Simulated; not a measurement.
# NiNaO2, HSE06: a self-consistent calculation at fixed positions

Program: an electronic-structure code (development build), plane waves with its own PAW datasets. The cell is a known structure type with other elements put in, at an estimated volume. It was generated, and needn't be a real material.

## Input

Lengths are in Å, energies in eV and positions fractional. Keys for the starting density, mixing and convergence are left out.

```yaml
crystal:
  lattice:
    - [1.485072, 2.572219, 0.0]
    - [-1.485072, 2.572219, 0.0]
    - [0.0, -1.714809, 5.409738]
  atoms:
    - { symbol: Ni, position: [0.5, 0.5, 0.5], spin: 2.0 }
    - { symbol: Na, position: [0.0, 0.0, 0.0] }
    - { symbol: O, position: [0.235, 0.235, 0.705] }
    - { symbol: O, position: [0.765, 0.765, 0.295] }
kpoints:
  mp_grid: { grid: [7, 7, 4], shift: [0, 0, 0] }
magnetization:
  spin_polarized: true
scf:
  occupations: { method: methfessel_paxton, width: 0.0175 }
hamiltonian:
  pseudopotentials: { kind: paw }
  xc: hse06
basis:
  ecutwfc: 420
```

## Result

- Free energy: -8458.3859 eV per cell, -2114.5965 eV per atom (its zero depends on the PAW datasets)
- Energy extrapolated to zero smearing: -8458.3859 eV per cell
- Valence electrons: 39
- k-points at the start of the run: 60
- Spin: collinear
- Total spin moment of the cell: about 1.0 μB

Electrons near each atom are the smooth valence density's integral over a sphere (radii in Å: Ni 1.38, Na 1.40, O 0.95). The spheres may overlap, only waves up to 11 Å⁻¹ are summed, and the values aren't ionic charges. The spin moments are the program's own, from other spheres that don't overlap.

| Atom | Electrons | Spin moment, μB |
|---|---|---|
| Ni 1 | 17.80 | 1.29 |
| Na 2 | 8.54 | 0.01 |
| O 3 | 5.63 | -0.17 |
| O 4 | 5.63 | -0.17 |

Long-wave Fourier components of the smooth valence density, as its integral over the cell times exp(-iG·r), in electrons:

| h k l | d, Å | Re | Im |
|---|---|---|---|
| 0 0 1 | 5.410 | -11.3 | 0.00 |
| 0 0 2 | 2.705 | 12.1 | 0.00 |
| 0 1 0 | 2.541 | -5.37 | 0.00 |
| 1 0 0 | 2.541 | -5.37 | 0.00 |
| 1 1 -1 | 2.541 | -5.37 | 0.00 |
| 0 1 -1 | 2.452 | 10.6 | 0.00 |
| 1 0 -1 | 2.452 | 10.6 | 0.00 |
| 1 1 0 | 2.452 | 10.6 | 0.00 |
| 0 1 1 | 2.172 | 23.0 | 0.00 |
| 1 0 1 | 2.172 | 23.0 | 0.00 |
| 1 1 -2 | 2.172 | 23.0 | 0.00 |
| 0 1 -2 | 2.016 | -2.44 | 0.00 |
| 1 0 -2 | 2.016 | -2.44 | 0.00 |
| 1 1 1 | 2.016 | -2.44 | 0.00 |

A later search on this cell and these settings reached a state 20 meV per atom lower, so the state above isn't the ground state.
